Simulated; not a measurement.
# Na2B2F8, a composed functional: a self-consistent calculation at fixed positions

Program: an electronic-structure code (development build), plane waves with its own PAW datasets. The cell matches entry 9007507 of the Crystallography Open Database, at 1.047 times its volume per atom.

## Input

Lengths are in Å, energies in eV and positions fractional. Keys for the starting density, mixing and convergence are left out.

```yaml
crystal:
  lattice:
    - [3.47152389, 3.17960675, 0.0]
    - [3.47152389, -3.17960675, 0.0]
    - [0.0, 0.0, -6.89714535]
  atoms:
    - { symbol: Na, position: [0.6552, 0.3448, 0.75] }
    - { symbol: Na, position: [0.3448, 0.6552, 0.25] }
    - { symbol: B, position: [0.1608, 0.8392, 0.75] }
    - { symbol: B, position: [0.8392, 0.1608, 0.25] }
    - { symbol: F, position: [0.292, 0.708, 0.9154] }
    - { symbol: F, position: [0.708, 0.292, 0.4154] }
    - { symbol: F, position: [0.708, 0.292, 0.0846] }
    - { symbol: F, position: [0.292, 0.708, 0.5846] }
    - { symbol: F, position: [0.1956, 0.1332, 0.75] }
    - { symbol: F, position: [0.8044, 0.8668, 0.25] }
    - { symbol: F, position: [0.1332, 0.1956, 0.25] }
    - { symbol: F, position: [0.8668, 0.8044, 0.75] }
kpoints:
  mp_grid: { grid: [4, 4, 3], shift: [0.5, 0.5, 0.5] }
magnetization:
  spin_polarized: false
scf:
  occupations: { method: cold, width: 0.0307 }
  lower_state_search: "off"
hamiltonian:
  pseudopotentials: { kind: paw }
  xc: { exchange: slater, correlation: vwn5 }
basis:
  ecutwfc: 420
```

## Result

- Free energy: -9596.9088 eV per cell, -799.7424 eV per atom (its zero depends on the PAW datasets)
- Energy extrapolated to zero smearing: -9596.9088 eV per cell
- Valence electrons: 80
- k-points at the start of the run: 12
- Spin: not polarised

Electrons near each atom are the smooth valence density's integral over a sphere (radii in Å: Na 1.40, B 1.15, F 0.96). The spheres may overlap, only waves up to 11 Å⁻¹ are summed, and the values aren't ionic charges.

| Atom | Electrons |
|---|---|
| Na 1 | 8.23 |
| Na 2 | 8.23 |
| B 3 | 5.91 |
| B 4 | 5.91 |
| F 5 | 6.81 |
| F 6 | 6.81 |
| F 7 | 6.81 |
| F 8 | 6.81 |
| F 9 | 6.80 |
| F 10 | 6.80 |
| F 11 | 6.80 |
| F 12 | 6.80 |

Long-wave Fourier components of the smooth valence density, as its integral over the cell times exp(-iG·r), in electrons:

| h k l | d, Å | Re | Im |
|---|---|---|---|
| 0 1 0 | 4.689 | -0.45 | 0.00 |
| 1 0 0 | 4.689 | -0.45 | 0.00 |
| 0 1 1 | 3.878 | -4.87 | 0.00 |
| 0 1 -1 | 3.878 | 4.87 | 0.00 |
| 1 0 1 | 3.878 | 4.87 | 0.00 |
| 1 0 -1 | 3.878 | -4.87 | 0.00 |
| 1 1 0 | 3.471 | 28.8 | 0.00 |
| 0 0 2 | 3.449 | -28.5 | 0.00 |
| 1 -1 0 | 3.180 | -4.67 | 0.00 |
| 1 -1 1 | 2.888 | 16.7 | 0.00 |
| 1 -1 -1 | 2.888 | -16.7 | 0.00 |
| 0 1 2 | 2.778 | -6.94 | 0.00 |
| 0 1 -2 | 2.778 | -6.94 | 0.00 |
| 1 0 2 | 2.778 | -6.94 | 0.00 |

This state isn't known to be the ground state.
